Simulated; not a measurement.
# Co4Ge8, BLYP: a self-consistent calculation at fixed positions

Program: an electronic-structure code (development build), plane waves with its own PAW datasets. The cell is disordered. It was generated, and needn't be a real material.

## Input

Lengths are in Å, energies in eV and positions fractional. Keys for the starting density, mixing and convergence are left out.

```yaml
crystal:
  lattice:
    - [4.680582, -0.49915, -0.746511]
    - [0.461404, 6.175333, 1.000069]
    - [-0.930866, -0.718032, 6.400423]
  atoms:
    - { symbol: Co, position: [0.407606, 0.434238, 0.191488] }
    - { symbol: Co, position: [0.791532, 0.743151, 0.289396] }
    - { symbol: Co, position: [0.936414, 0.361055, 0.276431] }
    - { symbol: Co, position: [0.238362, 0.356568, 0.787634] }
    - { symbol: Ge, position: [0.466969, 0.723283, 0.527086] }
    - { symbol: Ge, position: [0.362449, 0.161122, 0.492621] }
    - { symbol: Ge, position: [0.917296, 0.089309, 0.929818] }
    - { symbol: Ge, position: [0.188209, 0.780998, 0.117206] }
    - { symbol: Ge, position: [0.299973, 0.914141, 0.787674] }
    - { symbol: Ge, position: [0.549533, 0.076342, 0.134174] }
    - { symbol: Ge, position: [0.868544, 0.070747, 0.538474] }
    - { symbol: Ge, position: [0.778686, 0.469773, 0.871909] }
kpoints:
  mp_grid: { grid: [4, 3, 3], shift: [0.0, 0.0, 0.0] }
magnetization:
  spin_polarized: false
scf:
  occupations: { method: gaussian, width: 0.2485 }
  lower_state_search: "off"
hamiltonian:
  pseudopotentials: { kind: paw }
  xc: blyp
basis:
  ecutwfc: 420
```

## Result

- Free energy: -54969.8298 eV per cell, -4580.8191 eV per atom (its zero depends on the PAW datasets)
- Energy extrapolated to zero smearing: -54969.6406 eV per cell
- Valence electrons: 180
- k-points at the start of the run: 19
- Spin: not polarised

Electrons near each atom are the smooth valence density's integral over a sphere (radii in Å: Co 1.39, Ge 1.40). The spheres may overlap, only waves up to 11 Å⁻¹ are summed, and the values aren't ionic charges.

| Atom | Electrons |
|---|---|
| Co 1 | 16.75 |
| Co 2 | 16.70 |
| Co 3 | 16.77 |
| Co 4 | 16.63 |
| Ge 5 | 12.95 |
| Ge 6 | 13.26 |
| Ge 7 | 13.30 |
| Ge 8 | 13.29 |
| Ge 9 | 13.37 |
| Ge 10 | 13.39 |
| Ge 11 | 13.40 |
| Ge 12 | 12.95 |

Long-wave Fourier components of the smooth valence density, as its integral over the cell times exp(-iG·r), in electrons:

| h k l | d, Å | Re | Im |
|---|---|---|---|
| 0 1 0 | 6.261 | 3.66 | -14.8 |
| 0 0 1 | 6.240 | 6.45 | -16.8 |
| 1 0 0 | 4.566 | -2.95 | -6.53 |
| 0 1 1 | 4.471 | 1.88 | 8.00 |
| 0 1 -1 | 4.370 | -17.4 | -15.9 |
| 1 0 -1 | 4.308 | -10.4 | -6.31 |
| 1 -1 0 | 3.775 | 4.28 | 9.31 |
| 1 -1 -1 | 3.653 | -8.72 | -15.2 |
| 1 1 0 | 3.609 | -2.01 | -7.10 |
| 1 1 -1 | 3.453 | -4.70 | 0.17 |
| 1 0 1 | 3.272 | 25.7 | 0.02 |
| 0 2 0 | 3.131 | -2.13 | 13.0 |
| 0 0 2 | 3.120 | -19.7 | 2.88 |
| 1 0 -2 | 2.999 | 11.1 | -17.0 |

This state isn't known to be the ground state.
